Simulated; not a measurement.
# V2Cl2O2, Hartree-Fock: a self-consistent calculation at fixed positions

Program: an electronic-structure code (development build), plane waves with its own PAW datasets. The cell matches entry 2106692 of the Crystallography Open Database, at 1.002 times its volume per atom.

## Input

Lengths are in Å, energies in eV and positions fractional. Keys for the starting density, mixing and convergence are left out.

```yaml
crystal:
  lattice:
    - [3.782697, 0.0, 0.0]
    - [0.0, 3.302355, 0.0]
    - [0.0, 0.0, 7.915644]
  atoms:
    - { symbol: V, position: [0.0, 0.5, 0.1148], spin: 2.0 }
    - { symbol: V, position: [0.5, 0.0, 0.8852], spin: 2.0 }
    - { symbol: Cl, position: [0.0, 0.0, 0.3279], spin: 0.0 }
    - { symbol: Cl, position: [0.5, 0.5, 0.6721], spin: 0.0 }
    - { symbol: O, position: [0.0, 0.0, 0.9542], spin: 0.0 }
    - { symbol: O, position: [0.5, 0.5, 0.0458], spin: 0.0 }
kpoints:
  mp_grid: { grid: [5, 5, 3], shift: [0, 0, 0] }
magnetization:
  spin_polarized: true
scf:
  occupations: { method: fermi_dirac }
hamiltonian:
  pseudopotentials: { kind: paw }
  xc: hf
basis:
  ecutwfc: 420
```

## Result

- Free energy: -9030.6183 eV per cell, -1505.1030 eV per atom (its zero depends on the PAW datasets)
- Energy extrapolated to zero smearing: -9030.6183 eV per cell
- Valence electrons: 52
- k-points at the start of the run: 18
- Spin: collinear
- Total spin moment of the cell: about 4.0 μB

Electrons near each atom are the smooth valence density's integral over a sphere (radii in Å: V 1.40, Cl 1.28, O 0.95). The spheres may overlap, only waves up to 11 Å⁻¹ are summed, and the values aren't ionic charges. The spin moments are the program's own, from other spheres that don't overlap.

| Atom | Electrons | Spin moment, μB |
|---|---|---|
| V 1 | 12.31 | 1.63 |
| V 2 | 12.31 | 1.63 |
| Cl 3 | 6.38 | 0.00 |
| Cl 4 | 6.38 | 0.00 |
| O 5 | 5.98 | 0.01 |
| O 6 | 5.98 | 0.01 |

Long-wave Fourier components of the smooth valence density, as its integral over the cell times exp(-iG·r), in electrons:

| h k l | d, Å | Re | Im |
|---|---|---|---|
| 0 0 1 | 7.916 | 22.9 | 0.00 |
| 0 0 2 | 3.958 | 5.92 | 0.00 |
| 1 0 1 | 3.413 | 0.00 | -16.1 |
| 1 0 -1 | 3.413 | 0.00 | 16.1 |
| 0 1 1 | 3.048 | 0.00 | 6.88 |
| 0 1 -1 | 3.048 | 0.00 | -6.88 |
| 1 0 2 | 2.735 | 0.00 | -5.40 |
| 1 0 -2 | 2.735 | 0.00 | 5.40 |
| 0 0 3 | 2.639 | 2.96 | 0.00 |
| 0 1 2 | 2.536 | 0.00 | 22.9 |
| 0 1 -2 | 2.536 | 0.00 | -22.9 |
| 1 1 0 | 2.488 | -0.89 | 0.00 |
| 1 -1 0 | 2.488 | -0.89 | 0.00 |
| 1 1 1 | 2.373 | -4.84 | 0.00 |

This state isn't known to be the ground state. A hybrid can settle in a wrong state on a partly filled d or f shell, so these values are doubtful.
